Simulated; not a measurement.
# F12Ga2PtCa, a composed functional: a self-consistent calculation at fixed positions

Program: an electronic-structure code (development build), plane waves with its own PAW datasets. The cell is a stack of two films. It was generated, and needn't be a real material.

## Input

Lengths are in Å, energies in eV and positions fractional. Keys for the starting density, mixing and convergence are left out.

```yaml
crystal:
  lattice:
    - [6.514975, 0.374045, -0.068599]
    - [1.599764, -4.322236, -0.141667]
    - [-0.086566, 0.226543, 8.704762]
  atoms:
    - { symbol: F, position: [0.020228, 0.239271, 0.125997] }
    - { symbol: F, position: [0.971014, 0.63701, 0.328497] }
    - { symbol: F, position: [0.031348, 0.728474, 0.039099] }
    - { symbol: F, position: [0.481773, 0.602798, 0.283865] }
    - { symbol: F, position: [0.521735, 0.194964, 0.077455] }
    - { symbol: F, position: [0.462632, 0.103163, 0.36823] }
    - { symbol: Ga, position: [0.249954, 0.421691, 0.206064] }
    - { symbol: Ga, position: [0.699827, 0.697129, 0.449484] }
    - { symbol: Pt, position: [0.169686, 0.61406, 0.644645] }
    - { symbol: F, position: [0.896273, 0.613756, 0.768444] }
    - { symbol: F, position: [0.982005, 0.005087, 0.600854] }
    - { symbol: F, position: [0.786312, 0.130588, 0.956176] }
    - { symbol: F, position: [0.439111, 0.614985, 0.528439] }
    - { symbol: F, position: [0.350475, 0.21582, 0.694513] }
    - { symbol: F, position: [0.285772, 0.715293, 0.818702] }
    - { symbol: Ca, position: [0.539761, 0.92368, 0.888119] }
kpoints:
  mp_grid: { grid: [3, 4, 2], shift: [0.5, 0.0, 0.5] }
magnetization:
  spin_polarized: false
scf:
  occupations: { method: fermi_dirac }
  lower_state_search: "off"
hamiltonian:
  pseudopotentials: { kind: paw }
  xc: { exchange: { rpw86: 0.11, b88: 0.89 }, correlation: lda }
basis:
  ecutwfc: 420
```

## Result

- Free energy: -31992.5938 eV per cell, -1999.5371 eV per atom (its zero depends on the PAW datasets)
- Energy extrapolated to zero smearing: -31992.4414 eV per cell
- Valence electrons: 138
- k-points at the start of the run: 12
- Spin: not polarised

Electrons near each atom are the smooth valence density's integral over a sphere (radii in Å: F 0.96, Ga 1.40, Pt 1.40, Ca 1.40). The spheres may overlap, only waves up to 11 Å⁻¹ are summed, and the values aren't ionic charges.

| Atom | Electrons |
|---|---|
| F 1 | 6.58 |
| F 2 | 6.67 |
| F 3 | 6.52 |
| F 4 | 6.71 |
| F 5 | 6.72 |
| F 6 | 6.66 |
| Ga 7 | 11.79 |
| Ga 8 | 11.68 |
| Pt 9 | 17.37 |
| F 10 | 6.63 |
| F 11 | 6.70 |
| F 12 | 6.57 |
| F 13 | 6.71 |
| F 14 | 6.75 |
| F 15 | 6.83 |
| Ca 16 | 8.67 |

Long-wave Fourier components of the smooth valence density, as its integral over the cell times exp(-iG·r), in electrons:

| h k l | d, Å | Re | Im |
|---|---|---|---|
| 0 0 1 | 8.693 | -7.56 | 2.44 |
| 1 0 0 | 6.240 | -2.09 | -17.4 |
| 1 0 -1 | 5.074 | -0.79 | -3.83 |
| 1 0 1 | 5.065 | 9.78 | 11.1 |
| 0 1 0 | 4.402 | -17.5 | 19.1 |
| 0 0 2 | 4.347 | -5.31 | -8.51 |
| 1 1 0 | 4.226 | -11.8 | 28.0 |
| 0 1 -1 | 4.018 | 28.4 | -29.1 |
| 1 1 -1 | 3.885 | 5.41 | -1.93 |
| 0 1 1 | 3.842 | 0.15 | -11.4 |
| 1 1 1 | 3.722 | -1.63 | 16.0 |
| 1 0 -2 | 3.570 | 21.1 | 46.1 |
| 1 0 2 | 3.563 | -28.5 | 3.53 |
| 1 -1 0 | 3.185 | -4.64 | 8.51 |

This state isn't known to be the ground state.
